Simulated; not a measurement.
# AuCrS2, r2SCAN: a self-consistent calculation at fixed positions

Program: an electronic-structure code (development build), plane waves with its own PAW datasets. The cell matches entry 1510099 of the Crystallography Open Database, at 1.034 times its volume per atom.

## Input

Lengths are in Å, energies in eV and positions fractional. Keys for the starting density, mixing and convergence are left out.

```yaml
crystal:
  lattice:
    - [1.760389, 3.049083, 0.0]
    - [-1.760389, 3.049083, 0.0]
    - [-1.760389, 1.016357, 7.233382]
  atoms:
    - { symbol: Au, position: [0.8327, 0.3346, 0.4982] }
    - { symbol: Cr, position: [0.3333, 0.3334, 0.9999] }
    - { symbol: S, position: [0.9403, 0.1194, 0.821] }
    - { symbol: S, position: [0.7253, 0.5494, 0.176] }
kpoints:
  mp_grid: { grid: [6, 6, 3], shift: [0.0, 0.5, 0.5] }
magnetization:
  spin_polarized: false
scf:
  occupations: { method: fermi_dirac, width: 0.0737 }
  lower_state_search: "off"
hamiltonian:
  pseudopotentials: { kind: paw }
  xc: r2scan
basis:
  ecutwfc: 500
```

## Result

- Free energy: -18358.7881 eV per cell, -4589.6970 eV per atom (its zero depends on the PAW datasets)
- Energy extrapolated to zero smearing: -18358.7253 eV per cell
- Valence electrons: 45
- k-points at the start of the run: 33
- Spin: not polarised

Electrons near each atom are the smooth valence density's integral over a sphere (radii in Å: Au 1.40, Cr 1.40, S 1.32). The spheres may overlap, only waves up to 11 Å⁻¹ are summed, and the values aren't ionic charges.

| Atom | Electrons |
|---|---|
| Au 1 | 17.86 |
| Cr 2 | 13.44 |
| S 3 | 5.49 |
| S 4 | 5.51 |

Long-wave Fourier components of the smooth valence density, as its integral over the cell times exp(-iG·r), in electrons:

| h k l | d, Å | Re | Im |
|---|---|---|---|
| 0 0 1 | 7.233 | 0.06 | -0.14 |
| 0 0 2 | 3.617 | 19.7 | 0.24 |
| 1 1 0 | 3.019 | 3.16 | -5.60 |
| 1 0 0 | 3.019 | 3.16 | 5.60 |
| 0 1 1 | 3.019 | 3.17 | 5.59 |
| 0 1 0 | 2.935 | -11.0 | -18.8 |
| 1 1 1 | 2.935 | -11.0 | 18.8 |
| 1 0 -1 | 2.935 | -11.0 | -18.8 |
| 1 1 -1 | 2.658 | -7.52 | 13.3 |
| 1 0 1 | 2.658 | -7.52 | -13.3 |
| 0 1 2 | 2.658 | -7.53 | -13.3 |
| 0 1 -1 | 2.495 | -0.78 | -1.61 |
| 1 0 -2 | 2.495 | -0.78 | -1.60 |
| 1 1 2 | 2.495 | -0.78 | 1.60 |

This state isn't known to be the ground state.
